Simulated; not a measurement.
# ReBr6K2, LDA +U: a self-consistent calculation at fixed positions

Program: an electronic-structure code (development build), plane waves with its own PAW datasets. The cell is a slab in vacuum. It was generated, and needn't be a real material.

## Input

Lengths are in Å, energies in eV and positions fractional. Keys for the starting density, mixing and convergence are left out.

```yaml
crystal:
  lattice:
    - [7.27203, 0.0, 0.0]
    - [-3.629432, -6.26858, 0.0]
    - [0.0, 0.0, 20.06120013]
  atoms:
    - { symbol: Re, position: [0.833659, 0.126537, 0.50162599] }
    - { symbol: Br, position: [0.999035, 0.438482, 0.57143758] }
    - { symbol: Br, position: [0.135759, 0.311045, 0.42785444] }
    - { symbol: Br, position: [0.670936, 0.82626, 0.42580747] }
    - { symbol: Br, position: [0.501215, 0.954236, 0.56876502] }
    - { symbol: Br, position: [0.9884, 0.973474, 0.57246605] }
    - { symbol: Br, position: [0.669786, 0.315888, 0.42370347] }
    - { symbol: K, position: [0.482443, 0.449621, 0.57629654] }
    - { symbol: K, position: [0.175993, 0.813037, 0.43069178] }
kpoints:
  mp_grid: { grid: [3, 3, 1], shift: [0.0, 0.0, 0.0] }
magnetization:
  spin_polarized: true
scf:
  occupations: { method: cold, width: 0.1234 }
hamiltonian:
  pseudopotentials: { kind: paw }
  xc: lda
  hubbard:
    projectors: all-electron-ortho-atomic
    sites: [{ species: Re, l: d, u_eff: 2.58 }]
efield:
  axis: 3
  dipole_correction: true
  amplitude: -0.017
basis:
  ecutwfc: 420
```

## Result

- Free energy: -29768.3350 eV per cell, -3307.5928 eV per atom (its zero depends on the PAW datasets)
- Energy extrapolated to zero smearing: -29768.3350 eV per cell
- Valence electrons: 75
- k-points at the start of the run: 5
- Spin: collinear
- Total spin moment of the cell: about 3.0 μB

Electrons near each atom are the smooth valence density's integral over a sphere (radii in Å: Re 1.40, Br 1.40, K 1.40). The spheres may overlap, only waves up to 11 Å⁻¹ are summed, and the values aren't ionic charges. The spin moments are the program's own, from other spheres that don't overlap.

| Atom | Electrons | Spin moment, μB |
|---|---|---|
| Re 1 | 13.66 | 1.79 |
| Br 2 | 6.18 | 0.05 |
| Br 3 | 6.16 | 0.05 |
| Br 4 | 6.15 | 0.06 |
| Br 5 | 6.13 | 0.04 |
| Br 6 | 6.17 | 0.04 |
| Br 7 | 6.04 | 0.00 |
| K 8 | 7.77 | 0.01 |
| K 9 | 7.77 | 0.01 |

Eigenvalues of the Hubbard occupation matrices (spin up; spin down):

- Re 1 5d: 0.51 0.52 0.98 0.99 0.99; 0.22 0.23 0.24 0.43 0.45

Long-wave Fourier components of the smooth valence density, as the integral over the cell of the density times exp(-iG·r), in electrons:

| h k l | d, Å | Re | Im |
|---|---|---|---|
| 0 0 1 | 20.061 | -67.6 | 0.08 |
| 0 0 2 | 10.031 | 48.1 | -0.20 |
| 0 0 3 | 6.687 | -23.2 | 0.35 |
| 1 0 0 | 6.293 | 6.33 | 9.90 |
| 1 -1 0 | 6.288 | -3.85 | 13.7 |
| 0 1 0 | 6.269 | 8.77 | -9.71 |
| 1 0 1 | 6.005 | -6.31 | -10.9 |
| 1 0 -1 | 6.005 | -6.29 | -8.43 |
| 1 -1 1 | 6.000 | 2.93 | -11.1 |
| 1 -1 -1 | 6.000 | 4.80 | -15.5 |
| 0 1 1 | 5.983 | -7.40 | 8.31 |
| 0 1 -1 | 5.983 | -10.1 | 10.3 |
| 1 0 2 | 5.331 | 6.51 | 11.3 |
| 1 0 -2 | 5.331 | 5.94 | 6.75 |

This state isn't known to be the ground state.
